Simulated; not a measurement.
# Ce2In6, r2SCAN: a self-consistent calculation at fixed positions

Program: an electronic-structure code (development build), plane waves with its own PAW datasets. The cell is strained, with displaced atoms. It was generated, and needn't be a real material.

## Input

Lengths are in Å, energies in eV and positions fractional. Keys for the starting density, mixing and convergence are left out.

```yaml
crystal:
  lattice:
    - [9.589301, 0.001656, -0.001581]
    - [0.000828, 4.794051, 0.000176]
    - [-0.000791, 0.000176, 4.795833]
  atoms:
    - { symbol: Ce, position: [0.995821, 0.982097, 0.999561] }
    - { symbol: Ce, position: [0.494283, 0.016102, 0.988733] }
    - { symbol: In, position: [0.98229, 0.51338, 0.465293] }
    - { symbol: In, position: [0.497731, 0.514387, 0.540444] }
    - { symbol: In, position: [0.245171, 0.006425, 0.485607] }
    - { symbol: In, position: [0.765029, 0.019299, 0.520145] }
    - { symbol: In, position: [0.247375, 0.48545, 0.003878] }
    - { symbol: In, position: [0.752879, 0.508508, 0.998782] }
kpoints:
  mp_grid: { grid: [2, 4, 4], shift: [0.5, 0.0, 0.0] }
magnetization:
  spin_polarized: false
scf:
  occupations: { method: fermi_dirac }
  lower_state_search: standard
hamiltonian:
  pseudopotentials: { kind: paw }
  xc: r2scan
basis:
  ecutwfc: 500
```

## Result

- Free energy: -46854.0290 eV per cell, -5856.7536 eV per atom (its zero depends on the PAW datasets)
- Energy extrapolated to zero smearing: -46853.8072 eV per cell
- Valence electrons: 102
- k-points at the start of the run: 16
- Spin: not polarised

Electrons near each atom are the smooth valence density's integral over a sphere (radii in Å: Ce 1.40, In 1.40). The spheres may overlap, only waves up to 11 Å⁻¹ are summed, and the values aren't ionic charges.

| Atom | Electrons |
|---|---|
| Ce 1 | 9.30 |
| Ce 2 | 9.27 |
| In 3 | 11.45 |
| In 4 | 11.42 |
| In 5 | 11.41 |
| In 6 | 11.44 |
| In 7 | 11.42 |
| In 8 | 11.43 |

Long-wave Fourier components of the smooth valence density, as its integral over the cell times exp(-iG·r), in electrons:

| h k l | d, Å | Re | Im |
|---|---|---|---|
| 1 0 0 | 9.589 | 1.87 | 1.02 |
| 0 0 1 | 4.796 | -3.94 | 1.15 |
| 2 0 0 | 4.795 | -4.67 | 4.87 |
| 0 1 0 | 4.794 | -4.65 | -0.15 |
| 1 0 -1 | 4.290 | 1.27 | 4.06 |
| 1 0 1 | 4.289 | -2.96 | -5.86 |
| 1 1 0 | 4.289 | 0.17 | 0.24 |
| 1 -1 0 | 4.287 | 1.69 | -2.50 |
| 2 0 -1 | 3.391 | -5.65 | -2.96 |
| 2 1 0 | 3.391 | -5.66 | 2.79 |
| 0 1 1 | 3.391 | -6.30 | 0.22 |
| 0 1 -1 | 3.390 | -6.47 | -0.87 |
| 2 0 1 | 3.390 | -5.55 | -1.77 |
| 2 -1 0 | 3.389 | -5.58 | -3.52 |

This state isn't known to be the ground state.
